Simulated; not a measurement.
# Pt2Si2, r2SCAN with spin-orbit coupling: a self-consistent calculation at fixed positions

Program: an electronic-structure code (development build), plane waves with its own PAW datasets. The cell is a crystal's, with a point defect. It was generated, and needn't be a real material.

## Input

Lengths are in Å, energies in eV and positions fractional. Keys for the starting density, mixing and convergence are left out.

```yaml
crystal:
  lattice:
    - [-0.004398, 4.214978, -0.01876]
    - [4.334443, -0.004398, 0.053432]
    - [2.103293, 2.126964, -4.812012]
  atoms:
    - { symbol: Pt, position: [0.8071, 0.305995, 0.468219] }
    - { symbol: Pt, position: [0.249836, 0.759606, 0.466367] }
    - { symbol: Si, position: [0.421258, 0.38544, 0.211515] }
    - { symbol: Si, position: [0.659171, 0.610052, 0.749172] }
kpoints:
  mp_grid: { grid: [5, 5, 4], shift: [0.5, 0.0, 0.0] }
magnetization:
  noncollinear: true
  spin_orbit: true
scf:
  occupations: { method: gaussian, width: 0.0938 }
hamiltonian:
  pseudopotentials: { kind: paw_fr }
  xc: r2scan
basis:
  ecutwfc: 500
```

## Result

- Free energy: -26302.0577 eV per cell, -6575.5144 eV per atom (its zero depends on the PAW datasets)
- Energy extrapolated to zero smearing: -26302.0537 eV per cell
- Valence electrons: 44
- k-points at the start of the run: 51
- Spin: spinor wavefunctions, with every site's spin moment under 0.01 μB

Electrons near each atom are the smooth valence density's integral over a sphere (radii in Å: Pt 1.40, Si 1.40). The spheres may overlap, only waves up to 11 Å⁻¹ are summed, and the values aren't ionic charges.

| Atom | Electrons |
|---|---|
| Pt 1 | 17.08 |
| Pt 2 | 17.05 |
| Si 3 | 3.67 |
| Si 4 | 3.66 |

Long-wave Fourier components of the smooth valence density, as its integral over the cell times exp(-iG·r), in electrons:

| h k l | d, Å | Re | Im |
|---|---|---|---|
| 0 0 1 | 4.828 | -28.0 | -5.89 |
| 0 1 0 | 3.991 | -6.65 | 0.76 |
| 0 1 1 | 3.917 | 1.41 | -0.36 |
| 1 0 1 | 3.876 | -7.55 | 0.22 |
| 1 0 0 | 3.850 | 2.17 | -0.20 |
| 1 -1 0 | 3.024 | -19.8 | -1.23 |
| 1 1 1 | 3.018 | -18.2 | 3.45 |
| 0 1 -1 | 2.615 | 3.13 | -1.14 |
| 1 -1 1 | 2.591 | 18.3 | 4.26 |
| 1 1 0 | 2.572 | 16.3 | -6.57 |
| 1 0 2 | 2.569 | 4.05 | 0.81 |
| 0 1 2 | 2.553 | -2.15 | -0.36 |
| 1 0 -1 | 2.547 | -2.36 | 0.92 |
| 1 1 2 | 2.547 | 17.3 | 0.42 |

This state isn't known to be the ground state.
